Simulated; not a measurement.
# K6Al2, PBEsol: a self-consistent calculation at fixed positions

Program: an electronic-structure code (development build), plane waves with its own PAW datasets. The cell is a known structure type with other elements put in, then strained and with its atoms displaced. It was generated, and needn't be a real material.

## Input

Lengths are in Å, energies in eV and positions fractional. Keys for the starting density, mixing and convergence are left out.

```yaml
crystal:
  lattice:
    - [3.441582, 5.914136, -0.001962]
    - [3.372141, -5.874007, -0.004932]
    - [2.225045, 0.011369, -6.713835]
  atoms:
    - { symbol: K, position: [0.430145, 0.069412, 0.227011] }
    - { symbol: K, position: [0.940555, 0.577586, 0.766414] }
    - { symbol: K, position: [0.591792, 0.929971, 0.776755] }
    - { symbol: K, position: [0.066466, 0.428761, 0.231219] }
    - { symbol: K, position: [0.223074, 0.224942, 0.766897] }
    - { symbol: K, position: [0.785357, 0.791895, 0.227354] }
    - { symbol: Al, position: [0.157132, 0.824859, 0.991228] }
    - { symbol: Al, position: [0.835719, 0.175782, 0.006315] }
kpoints:
  mp_grid: { grid: [3, 3, 3], shift: [0.5, 0.0, 0.5] }
magnetization:
  spin_polarized: false
scf:
  occupations: { method: cold, width: 0.1077 }
  lower_state_search: "off"
hamiltonian:
  pseudopotentials: { kind: paw }
  xc: pbesol
basis:
  ecutwfc: 420
```

## Result

- Free energy: -10134.9806 eV per cell, -1266.8726 eV per atom (its zero depends on the PAW datasets)
- Energy extrapolated to zero smearing: -10134.9815 eV per cell
- Valence electrons: 60
- k-points at the start of the run: 14
- Spin: not polarised

Electrons near each atom are the smooth valence density's integral over a sphere (radii in Å: K 1.40, Al 1.40). The spheres may overlap, only waves up to 11 Å⁻¹ are summed, and the values aren't ionic charges.

| Atom | Electrons |
|---|---|
| K 1 | 8.00 |
| K 2 | 8.03 |
| K 3 | 7.99 |
| K 4 | 8.02 |
| K 5 | 7.99 |
| K 6 | 8.01 |
| Al 7 | 2.17 |
| Al 8 | 2.21 |

Long-wave Fourier components of the smooth valence density, as its integral over the cell times exp(-iG·r), in electrons:

| h k l | d, Å | Re | Im |
|---|---|---|---|
| 0 0 1 | 6.712 | 10.8 | 0.06 |
| 1 -1 0 | 5.894 | -5.70 | 0.96 |
| 1 0 0 | 5.696 | 5.82 | 0.56 |
| 0 1 0 | 5.642 | 5.14 | 0.11 |
| 1 0 1 | 5.097 | 3.60 | 0.70 |
| 0 1 1 | 5.060 | 3.92 | -0.34 |
| 1 -1 -1 | 4.430 | -1.82 | -0.45 |
| 1 -1 1 | 4.427 | -2.39 | 1.05 |
| 1 0 -1 | 3.848 | -0.32 | 0.14 |
| 0 1 -1 | 3.830 | 0.74 | 0.76 |
| 2 -1 0 | 3.375 | -1.68 | -0.17 |
| 0 0 2 | 3.356 | -30.3 | -0.27 |
| 1 1 1 | 3.356 | 0.16 | 0.13 |
| 1 -2 0 | 3.341 | 1.46 | 0.35 |

This state isn't known to be the ground state.
